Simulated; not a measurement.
# La4Pd8Si8, PBE: a self-consistent calculation at fixed positions

Program: an electronic-structure code (development build), plane waves with its own PAW datasets. The cell is strained, with displaced atoms. It was generated, and needn't be a real material.

## Input

Lengths are in Å, energies in eV and positions fractional. Keys for the starting density, mixing and convergence are left out.

```yaml
crystal:
  lattice:
    - [-2.178158, 2.174887, 5.019664]
    - [6.516705, 2.174018, 5.012335]
    - [2.177289, 6.526372, -5.020782]
  atoms:
    - { symbol: La, position: [0.049534, 0.027018, 0.008268] }
    - { symbol: La, position: [0.49321, 0.486968, 0.991468] }
    - { symbol: La, position: [0.466266, 0.991469, 0.441765] }
    - { symbol: La, position: [0.999129, 0.498716, 0.473052] }
    - { symbol: Pd, position: [0.019853, 0.100519, 0.606076] }
    - { symbol: Pd, position: [0.519003, 0.622802, 0.594271] }
    - { symbol: Pd, position: [0.52336, 0.170408, 0.140698] }
    - { symbol: Pd, position: [0.958626, 0.641163, 0.096222] }
    - { symbol: Pd, position: [0.047999, 0.372679, 0.894125] }
    - { symbol: Pd, position: [0.49257, 0.868067, 0.863152] }
    - { symbol: Pd, position: [0.483558, 0.383687, 0.368142] }
    - { symbol: Pd, position: [0.018453, 0.892928, 0.36892] }
    - { symbol: Si, position: [0.882383, 0.220732, 0.306926] }
    - { symbol: Si, position: [0.362548, 0.704481, 0.304246] }
    - { symbol: Si, position: [0.374739, 0.207624, 0.790309] }
    - { symbol: Si, position: [0.906153, 0.675303, 0.815153] }
    - { symbol: Si, position: [0.142228, 0.337697, 0.201415] }
    - { symbol: Si, position: [0.613145, 0.788539, 0.196392] }
    - { symbol: Si, position: [0.629533, 0.300426, 0.684085] }
    - { symbol: Si, position: [0.164124, 0.806162, 0.699689] }
kpoints:
  mp_grid: { grid: [4, 3, 3], shift: [0.0, 0.5, 0.0] }
magnetization:
  spin_polarized: false
scf:
  occupations: { method: fermi_dirac }
  lower_state_search: "off"
hamiltonian:
  pseudopotentials: { kind: paw }
  xc: pbe
basis:
  ecutwfc: 420
```

## Result

- Free energy: -85884.8377 eV per cell, -4294.2419 eV per atom (its zero depends on the PAW datasets)
- Energy extrapolated to zero smearing: -85884.6770 eV per cell
- Valence electrons: 220
- k-points at the start of the run: 19
- Spin: not polarised

Electrons near each atom are the smooth valence density's integral over a sphere (radii in Å: La 1.40, Pd 1.40, Si 1.40). The spheres may overlap, only waves up to 11 Å⁻¹ are summed, and the values aren't ionic charges.

| Atom | Electrons |
|---|---|
| La 1 | 8.19 |
| La 2 | 8.26 |
| La 3 | 8.27 |
| La 4 | 8.24 |
| Pd 5 | 17.42 |
| Pd 6 | 17.42 |
| Pd 7 | 17.50 |
| Pd 8 | 17.52 |
| Pd 9 | 17.50 |
| Pd 10 | 17.41 |
| Pd 11 | 17.59 |
| Pd 12 | 17.41 |
| Si 13 | 3.70 |
| Si 14 | 3.78 |
| Si 15 | 3.42 |
| Si 16 | 3.51 |
| Si 17 | 3.88 |
| Si 18 | 3.54 |
| Si 19 | 3.37 |
| Si 20 | 3.61 |

Long-wave Fourier components of the smooth valence density, as the integral over the cell of the density times exp(-iG·r), in electrons:

| h k l | d, Å | Re | Im |
|---|---|---|---|
| 0 0 1 | 7.984 | -0.96 | -9.41 |
| 0 1 0 | 7.974 | -2.71 | -2.22 |
| 0 1 1 | 6.150 | -12.4 | -2.38 |
| 1 0 -1 | 5.307 | -0.47 | -0.51 |
| 1 1 0 | 5.303 | 2.58 | -3.79 |
| 1 0 0 | 5.247 | -1.57 | -8.12 |
| 0 1 -1 | 5.242 | -0.39 | -3.47 |
| 1 1 -1 | 5.018 | -89.2 | 13.0 |
| 0 0 2 | 3.992 | 19.4 | 7.94 |
| 1 -1 -1 | 3.992 | 11.3 | -1.01 |
| 1 1 1 | 3.991 | 5.29 | 2.31 |
| 0 2 0 | 3.987 | 8.47 | 3.22 |
| 1 0 -2 | 3.891 | -1.43 | 1.04 |
| 1 2 0 | 3.885 | 24.9 | -10.7 |

This state isn't known to be the ground state.
